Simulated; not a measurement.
# Cl8Th2, PBE: a self-consistent calculation at fixed positions

Program: an electronic-structure code (development build), plane waves with its own PAW datasets. The cell is strained, with displaced atoms. It was generated, and needn't be a real material.

## Input

Lengths are in Å, energies in eV and positions fractional. Keys for the starting density, mixing and convergence are left out.

```yaml
crystal:
  lattice:
    - [-4.128016, 4.292029, 3.677009]
    - [4.265049, -4.407514, 3.964064]
    - [4.022971, 4.302469, -3.808289]
  atoms:
    - { symbol: Cl, position: [0.352014, 0.805935, 0.55463] }
    - { symbol: Cl, position: [0.828289, 0.770246, 0.475979] }
    - { symbol: Cl, position: [0.741066, 0.800827, 0.939062] }
    - { symbol: Cl, position: [0.825195, 0.379835, 0.089566] }
    - { symbol: Cl, position: [0.634051, 0.232905, 0.45805] }
    - { symbol: Cl, position: [0.192352, 0.634224, 0.932828] }
    - { symbol: Cl, position: [0.261346, 0.197532, 0.057986] }
    - { symbol: Cl, position: [0.199839, 0.255678, 0.559189] }
    - { symbol: Th, position: [0.843948, 0.092187, 0.74899] }
    - { symbol: Th, position: [0.121859, 0.865808, 0.259009] }
kpoints:
  mp_grid: { grid: [3, 3, 3], shift: [0.0, 0.5, 0.0] }
magnetization:
  spin_polarized: false
scf:
  occupations: { method: fermi_dirac }
  lower_state_search: "off"
hamiltonian:
  pseudopotentials: { kind: paw }
  xc: pbe
basis:
  ecutwfc: 420
```

## Result

- Free energy: -35123.9766 eV per cell, -3512.3977 eV per atom (its zero depends on the PAW datasets)
- Energy extrapolated to zero smearing: -35123.9766 eV per cell
- Valence electrons: 80
- k-points at the start of the run: 14
- Spin: not polarised

Electrons near each atom are the smooth valence density's integral over a sphere (radii in Å: Cl 1.28, Th 1.40). The spheres may overlap, only waves up to 11 Å⁻¹ are summed, and the values aren't ionic charges.

| Atom | Electrons |
|---|---|
| Cl 1 | 6.32 |
| Cl 2 | 6.38 |
| Cl 3 | 6.26 |
| Cl 4 | 6.28 |
| Cl 5 | 6.21 |
| Cl 6 | 6.25 |
| Cl 7 | 6.22 |
| Cl 8 | 6.26 |
| Th 9 | 8.54 |
| Th 10 | 8.53 |

Long-wave Fourier components of the smooth valence density, as its integral over the cell times exp(-iG·r), in electrons:

| h k l | d, Å | Re | Im |
|---|---|---|---|
| 1 -1 0 | 6.035 | 0.23 | -1.88 |
| 0 0 1 | 5.892 | -1.66 | 1.07 |
| 0 1 -1 | 5.792 | -9.46 | -1.91 |
| 0 1 0 | 5.717 | 11.2 | 1.48 |
| 1 0 0 | 5.624 | 11.6 | 0.04 |
| 1 0 -1 | 5.515 | 11.8 | 1.63 |
| 1 -1 1 | 4.295 | -18.0 | 3.59 |
| 1 -1 -1 | 4.141 | 17.0 | 0.48 |
| 1 1 -1 | 3.817 | 0.48 | 0.16 |
| 1 -2 1 | 3.500 | 1.69 | 0.15 |
| 1 -2 0 | 3.441 | 5.98 | 1.54 |
| 0 1 -2 | 3.397 | 3.63 | -0.49 |
| 2 -1 0 | 3.380 | 1.50 | 0.49 |
| 1 0 1 | 3.372 | 1.19 | -1.18 |

This state isn't known to be the ground state.
